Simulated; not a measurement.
# W2Cu2S8, PBE: a self-consistent calculation at fixed positions

Program: an electronic-structure code (development build), plane waves with its own PAW datasets. The cell is a known structure type with other elements put in, at an estimated volume. It was generated, and needn't be a real material.

## Input

Lengths are in Å, energies in eV and positions fractional. Keys for the starting density, mixing and convergence are left out.

```yaml
crystal:
  lattice:
    - [5.577125, 0.0, 0.0]
    - [0.018725, 6.705541, 0.0]
    - [0.341344, -0.05431, 6.105171]
  atoms:
    - { symbol: W, position: [0.0, 0.1867, 0.25] }
    - { symbol: W, position: [0.0, 0.8133, 0.75] }
    - { symbol: Cu, position: [0.5, 0.6701, 0.25] }
    - { symbol: Cu, position: [0.5, 0.3299, 0.75] }
    - { symbol: S, position: [0.253, 0.397, 0.3852] }
    - { symbol: S, position: [0.747, 0.397, 0.1148] }
    - { symbol: S, position: [0.747, 0.603, 0.6148] }
    - { symbol: S, position: [0.253, 0.603, 0.8852] }
    - { symbol: S, position: [0.226, 0.897, 0.4263] }
    - { symbol: S, position: [0.774, 0.897, 0.0737] }
    - { symbol: S, position: [0.774, 0.103, 0.5737] }
    - { symbol: S, position: [0.226, 0.103, 0.9263] }
kpoints:
  mp_grid: { grid: [3, 3, 3], shift: [0.5, 0.0, 0.5] }
magnetization:
  spin_polarized: false
scf:
  occupations: { method: fermi_dirac, width: 0.1013 }
  lower_state_search: "off"
hamiltonian:
  pseudopotentials: { kind: paw }
  xc: pbe
basis:
  ecutwfc: 420
```

## Result

- Free energy: -41238.6177 eV per cell, -3436.5515 eV per atom (its zero depends on the PAW datasets)
- Energy extrapolated to zero smearing: -41238.4856 eV per cell
- Valence electrons: 114
- k-points at the start of the run: 14
- Spin: not polarised

Electrons near each atom are the smooth valence density's integral over a sphere (radii in Å: W 1.40, Cu 1.40, S 1.32). The spheres may overlap, only waves up to 11 Å⁻¹ are summed, and the values aren't ionic charges.

| Atom | Electrons |
|---|---|
| W 1 | 12.75 |
| W 2 | 12.75 |
| Cu 3 | 18.48 |
| Cu 4 | 18.48 |
| S 5 | 5.42 |
| S 6 | 5.42 |
| S 7 | 5.42 |
| S 8 | 5.42 |
| S 9 | 5.38 |
| S 10 | 5.39 |
| S 11 | 5.38 |
| S 12 | 5.39 |

Long-wave Fourier components of the smooth valence density, as its integral over the cell times exp(-iG·r), in electrons:

| h k l | d, Å | Re | Im |
|---|---|---|---|
| 0 1 0 | 6.705 | -7.79 | 0.00 |
| 1 0 0 | 5.568 | -9.62 | 0.00 |
| 0 1 -1 | 4.534 | -8.20 | 0.00 |
| 0 1 1 | 4.494 | 8.25 | 0.00 |
| 1 1 0 | 4.291 | 25.4 | 0.00 |
| 1 -1 0 | 4.277 | 25.3 | 0.00 |
| 1 -1 1 | 3.586 | 43.5 | 0.00 |
| 1 1 1 | 3.574 | -43.4 | 0.00 |
| 1 1 -1 | 3.450 | 40.6 | 0.00 |
| 1 -1 -1 | 3.426 | -40.4 | 0.00 |
| 0 2 0 | 3.353 | -21.2 | 0.00 |
| 0 0 2 | 3.053 | -36.2 | 0.00 |
| 0 2 -1 | 2.950 | 23.6 | 0.00 |
| 0 2 1 | 2.928 | -23.6 | 0.00 |

This state isn't known to be the ground state.
